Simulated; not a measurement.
# Ga4Cl4Te4, PBE: a self-consistent calculation at fixed positions

Program: an electronic-structure code (development build), plane waves with its own PAW datasets. The cell is disordered. It was generated, and needn't be a real material.

## Input

Lengths are in Å, energies in eV and positions fractional. Keys for the starting density, mixing and convergence are left out.

```yaml
crystal:
  lattice:
    - [7.853802, 0.327996, -0.537085]
    - [0.36803, 7.599851, -0.126098]
    - [0.921677, 0.3016, 6.243776]
  atoms:
    - { symbol: Ga, position: [0.238166, 0.816132, 0.164271] }
    - { symbol: Ga, position: [0.518061, 0.18922, 0.855403] }
    - { symbol: Ga, position: [0.328669, 0.573793, 0.797463] }
    - { symbol: Ga, position: [0.060863, 0.288454, 0.83989] }
    - { symbol: Cl, position: [0.50434, 0.353234, 0.287332] }
    - { symbol: Cl, position: [0.832717, 0.032884, 0.070848] }
    - { symbol: Cl, position: [0.915702, 0.923286, 0.578597] }
    - { symbol: Cl, position: [0.079222, 0.579661, 0.481238] }
    - { symbol: Te, position: [0.542053, 0.947328, 0.429601] }
    - { symbol: Te, position: [0.714223, 0.519093, 0.617878] }
    - { symbol: Te, position: [0.144045, 0.199771, 0.336983] }
    - { symbol: Te, position: [0.841848, 0.617312, 0.099528] }
kpoints:
  mp_grid: { grid: [3, 3, 3], shift: [0.5, 0.5, 0.0] }
magnetization:
  spin_polarized: false
scf:
  occupations: { method: fermi_dirac }
  lower_state_search: "off"
hamiltonian:
  pseudopotentials: { kind: paw }
  xc: pbe
basis:
  ecutwfc: 420
```

## Result

- Free energy: -47368.8293 eV per cell, -3947.4024 eV per atom (its zero depends on the PAW datasets)
- Energy extrapolated to zero smearing: -47368.6767 eV per cell
- Valence electrons: 144
- k-points at the start of the run: 14
- Spin: not polarised

Electrons near each atom are the smooth valence density's integral over a sphere (radii in Å: Ga 1.40, Cl 1.28, Te 1.40). The spheres may overlap, only waves up to 11 Å⁻¹ are summed, and the values aren't ionic charges.

| Atom | Electrons |
|---|---|
| Ga 1 | 11.49 |
| Ga 2 | 11.47 |
| Ga 3 | 11.53 |
| Ga 4 | 11.51 |
| Cl 5 | 6.08 |
| Cl 6 | 6.09 |
| Cl 7 | 6.07 |
| Cl 8 | 6.14 |
| Te 9 | 13.79 |
| Te 10 | 13.83 |
| Te 11 | 13.79 |
| Te 12 | 13.81 |

Long-wave Fourier components of the smooth valence density, as its integral over the cell times exp(-iG·r), in electrons:

| h k l | d, Å | Re | Im |
|---|---|---|---|
| 1 0 0 | 7.823 | 1.93 | -1.11 |
| 0 1 0 | 7.575 | -8.71 | -4.42 |
| 0 0 1 | 6.295 | -3.12 | -2.64 |
| 1 1 0 | 5.699 | -14.5 | -5.56 |
| 1 -1 0 | 5.217 | -0.24 | -5.11 |
| 1 0 1 | 5.100 | 0.88 | -11.0 |
| 0 1 1 | 4.918 | 5.98 | -21.7 |
| 0 1 -1 | 4.769 | -15.4 | 17.9 |
| 1 0 -1 | 4.730 | 13.3 | 3.38 |
| 1 1 1 | 4.403 | 0.89 | 16.2 |
| 1 -1 1 | 4.077 | -14.6 | -2.40 |
| 1 1 -1 | 4.067 | 17.1 | 0.73 |
| 1 -1 -1 | 3.959 | 6.53 | -5.23 |
| 2 0 0 | 3.912 | 1.10 | -9.62 |

This state isn't known to be the ground state.
